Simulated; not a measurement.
# K3H3As2, r2SCAN: a self-consistent calculation at fixed positions

Program: an electronic-structure code (development build), plane waves with its own PAW datasets. The cell is a known structure type with other elements put in, then strained and with its atoms displaced. It was generated, and needn't be a real material.

## Input

Lengths are in Å, energies in eV and positions fractional. Keys for the starting density, mixing and convergence are left out.

```yaml
crystal:
  lattice:
    - [2.702633, 4.632447, -0.122127]
    - [-2.987156, 4.796716, -0.048978]
    - [-2.979223, 1.53629, 6.631037]
  atoms:
    - { symbol: K, position: [0.469296, 0.006716, 0.47795] }
    - { symbol: H, position: [0.494244, 0.494955, 0.99609] }
    - { symbol: H, position: [0.98683, 0.492277, 0.989545] }
    - { symbol: H, position: [0.491443, 0.02205, 0.983976] }
    - { symbol: K, position: [0.056005, 0.9196, 0.233304] }
    - { symbol: K, position: [0.929735, 0.179177, 0.723777] }
    - { symbol: As, position: [0.735182, 0.492646, 0.266017] }
    - { symbol: As, position: [0.2429, 0.504691, 0.730151] }
kpoints:
  mp_grid: { grid: [4, 4, 3], shift: [0.5, 0.5, 0.5] }
magnetization:
  spin_polarized: false
scf:
  occupations: { method: fermi_dirac, width: 0.0196 }
  lower_state_search: "off"
hamiltonian:
  pseudopotentials: { kind: paw }
  xc: r2scan
basis:
  ecutwfc: 500
```

## Result

- Free energy: -14402.8416 eV per cell, -1800.3552 eV per atom (its zero depends on the PAW datasets)
- Energy extrapolated to zero smearing: -14402.8416 eV per cell
- Valence electrons: 60
- k-points at the start of the run: 24
- Spin: not polarised

Electrons near each atom are the smooth valence density's integral over a sphere (radii in Å: K 1.40, H 0.66, As 1.40). The spheres may overlap, only waves up to 11 Å⁻¹ are summed, and the values aren't ionic charges.

| Atom | Electrons |
|---|---|
| K 1 | 7.83 |
| H 2 | 0.47 |
| H 3 | 0.47 |
| H 4 | 0.47 |
| K 5 | 7.88 |
| K 6 | 7.89 |
| As 7 | 13.86 |
| As 8 | 13.82 |

Long-wave Fourier components of the smooth valence density, as its integral over the cell times exp(-iG·r), in electrons:

| h k l | d, Å | Re | Im |
|---|---|---|---|
| 0 0 1 | 6.618 | -8.32 | -1.03 |
| 0 1 1 | 4.851 | 3.77 | -2.43 |
| 1 1 0 | 4.618 | 5.88 | -4.13 |
| 1 0 0 | 4.568 | 4.32 | -0.74 |
| 0 1 0 | 4.455 | -10.5 | -3.43 |
| 1 0 -1 | 4.348 | -14.0 | -1.41 |
| 1 1 1 | 4.193 | -14.0 | -1.07 |
| 0 1 2 | 3.530 | 18.3 | 2.23 |
| 1 1 -1 | 3.480 | 22.1 | 3.54 |
| 1 0 1 | 3.359 | 21.4 | 2.66 |
| 0 0 2 | 3.309 | -24.2 | -1.62 |
| 1 0 -2 | 3.108 | -10.2 | 2.92 |
| 0 1 -1 | 3.102 | -9.60 | 4.14 |
| 1 1 2 | 2.981 | -11.2 | -1.92 |

This state isn't known to be the ground state.
